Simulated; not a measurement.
# PdRb2Cl6Br, PBEsol: a self-consistent calculation at fixed positions

Program: an electronic-structure code (development build), plane waves with its own PAW datasets. The cell is a crystal's, with a point defect. It was generated, and needn't be a real material.

## Input

Lengths are in Å, energies in eV and positions fractional. Keys for the starting density, mixing and convergence are left out.

```yaml
crystal:
  lattice:
    - [-0.001482, 5.286824, 5.29281]
    - [5.294339, 0.001316, 5.290012]
    - [5.274911, 5.264597, 0.020745]
  atoms:
    - { symbol: Pd, position: [0.027159, 0.984891, 0.956476] }
    - { symbol: Rb, position: [0.279055, 0.215887, 0.256013] }
    - { symbol: Rb, position: [0.706857, 0.726909, 0.759587] }
    - { symbol: Cl, position: [0.722849, 0.24101, 0.252397] }
    - { symbol: Cl, position: [0.244444, 0.735818, 0.244265] }
    - { symbol: Cl, position: [0.236008, 0.763275, 0.758918] }
    - { symbol: Cl, position: [0.753646, 0.256175, 0.759108] }
    - { symbol: Cl, position: [0.242874, 0.246328, 0.775133] }
    - { symbol: Cl, position: [0.709199, 0.791581, 0.237639] }
    - { symbol: Br, position: [0.583851, 0.492371, 0.435286] }
kpoints:
  mp_grid: { grid: [3, 3, 3], shift: [0.0, 0.5, 0.0] }
magnetization:
  spin_polarized: false
scf:
  occupations: { method: fermi_dirac }
  lower_state_search: "off"
hamiltonian:
  pseudopotentials: { kind: paw }
  xc: pbesol
basis:
  ecutwfc: 420
```

## Result

- Free energy: -22449.5281 eV per cell, -2244.9528 eV per atom (its zero depends on the PAW datasets)
- Energy extrapolated to zero smearing: -22449.4541 eV per cell
- Valence electrons: 85
- k-points at the start of the run: 14
- Spin: not polarised

Electrons near each atom are the smooth valence density's integral over a sphere (radii in Å: Pd 1.40, Rb 1.40, Cl 1.28, Br 1.40). The spheres may overlap, only waves up to 11 Å⁻¹ are summed, and the values aren't ionic charges.

| Atom | Electrons |
|---|---|
| Pd 1 | 17.08 |
| Rb 2 | 7.43 |
| Rb 3 | 7.43 |
| Cl 4 | 6.12 |
| Cl 5 | 6.10 |
| Cl 6 | 6.24 |
| Cl 7 | 6.13 |
| Cl 8 | 6.10 |
| Cl 9 | 6.14 |
| Br 10 | 5.96 |

Long-wave Fourier components of the smooth valence density, as its integral over the cell times exp(-iG·r), in electrons:

| h k l | d, Å | Re | Im |
|---|---|---|---|
| 1 0 0 | 6.108 | 6.37 | -0.57 |
| 1 1 1 | 6.105 | 14.9 | 4.01 |
| 0 1 0 | 6.103 | 12.6 | 1.08 |
| 0 0 1 | 6.073 | 12.7 | 2.15 |
| 0 1 1 | 5.285 | 16.9 | 4.92 |
| 1 1 0 | 5.281 | 18.2 | -5.10 |
| 1 0 1 | 5.275 | 18.0 | 3.33 |
| 1 2 1 | 3.742 | 17.3 | 8.36 |
| 1 -1 0 | 3.741 | 16.4 | -5.74 |
| 2 1 1 | 3.740 | 16.7 | 0.70 |
| 1 0 -1 | 3.729 | 15.6 | -10.8 |
| 1 1 2 | 3.726 | 16.6 | 7.64 |
| 0 1 -1 | 3.724 | 18.0 | -0.75 |
| 0 2 1 | 3.192 | 6.09 | 3.38 |

This state isn't known to be the ground state.
